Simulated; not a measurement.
# TeK2Cl6, a composed functional: a self-consistent calculation at fixed positions

Program: an electronic-structure code (development build), plane waves with its own PAW datasets. The cell is a slab in vacuum. It was generated, and needn't be a real material.

## Input

Lengths are in Å, energies in eV and positions fractional. Keys for the starting density, mixing and convergence are left out.

```yaml
crystal:
  lattice:
    - [6.866566, 0.0, 0.0]
    - [0.465429, 9.822904, 0.0]
    - [0.0, 0.0, 14.120307]
  atoms:
    - { symbol: Te, position: [0.411278, 0.378884, 0.193669] }
    - { symbol: K, position: [0.900829, 0.127423, 0.187993] }
    - { symbol: K, position: [0.901356, 0.636042, 0.192038] }
    - { symbol: Cl, position: [0.632168, 0.873698, 0.062137] }
    - { symbol: Cl, position: [0.628557, 0.378026, 0.063131] }
    - { symbol: Cl, position: [0.391209, 0.634942, 0.186835] }
    - { symbol: Cl, position: [0.121571, 0.374329, 0.070716] }
    - { symbol: Cl, position: [0.413212, 0.131859, 0.18928] }
    - { symbol: Cl, position: [0.118045, 0.875398, 0.062779] }
kpoints:
  mp_grid: { grid: [3, 2, 1], shift: [0.5, 0.0, 0.0] }
magnetization:
  spin_polarized: false
scf:
  occupations: { method: fermi_dirac }
  lower_state_search: "off"
hamiltonian:
  pseudopotentials: { kind: paw }
  xc:
    exchange: { pbe: { weight: 1.0, kappa: 0.677, mu: 0.1653 } }
    correlation: pbe
basis:
  ecutwfc: 420
```

## Result

- Free energy: -16382.5560 eV per cell, -1820.2840 eV per atom (its zero depends on the PAW datasets)
- Energy extrapolated to zero smearing: -16382.4415 eV per cell
- Valence electrons: 76
- k-points at the start of the run: 4
- Spin: not polarised

Electrons near each atom are the smooth valence density's integral over a sphere (radii in Å: Te 1.40, K 1.40, Cl 1.28). The spheres may overlap, only waves up to 11 Å⁻¹ are summed, and the values aren't ionic charges.

| Atom | Electrons |
|---|---|
| Te 1 | 13.97 |
| K 2 | 7.78 |
| K 3 | 7.77 |
| Cl 4 | 6.01 |
| Cl 5 | 6.16 |
| Cl 6 | 6.15 |
| Cl 7 | 6.12 |
| Cl 8 | 6.18 |
| Cl 9 | 6.02 |

Long-wave Fourier components of the smooth valence density, as its integral over the cell times exp(-iG·r), in electrons:

| h k l | d, Å | Re | Im |
|---|---|---|---|
| 0 0 1 | 14.120 | 42.3 | -53.6 |
| 0 1 0 | 9.823 | -10.2 | -9.47 |
| 0 1 1 | 8.064 | -12.2 | 6.72 |
| 0 1 -1 | 8.064 | 5.92 | -12.6 |
| 0 0 2 | 7.060 | -13.5 | -46.8 |
| 1 0 0 | 6.859 | -9.07 | -5.24 |
| 1 0 1 | 6.170 | -7.82 | 6.99 |
| 1 0 -1 | 6.170 | 2.50 | -9.73 |
| 1 1 0 | 5.753 | 3.49 | 14.0 |
| 0 1 2 | 5.733 | 1.60 | 13.4 |
| 0 1 -2 | 5.733 | 13.6 | 0.98 |
| 1 -1 0 | 5.503 | 12.7 | -2.48 |
| 1 1 1 | 5.328 | 14.2 | 1.85 |
| 1 1 -1 | 5.328 | -11.3 | 7.75 |

This state isn't known to be the ground state.
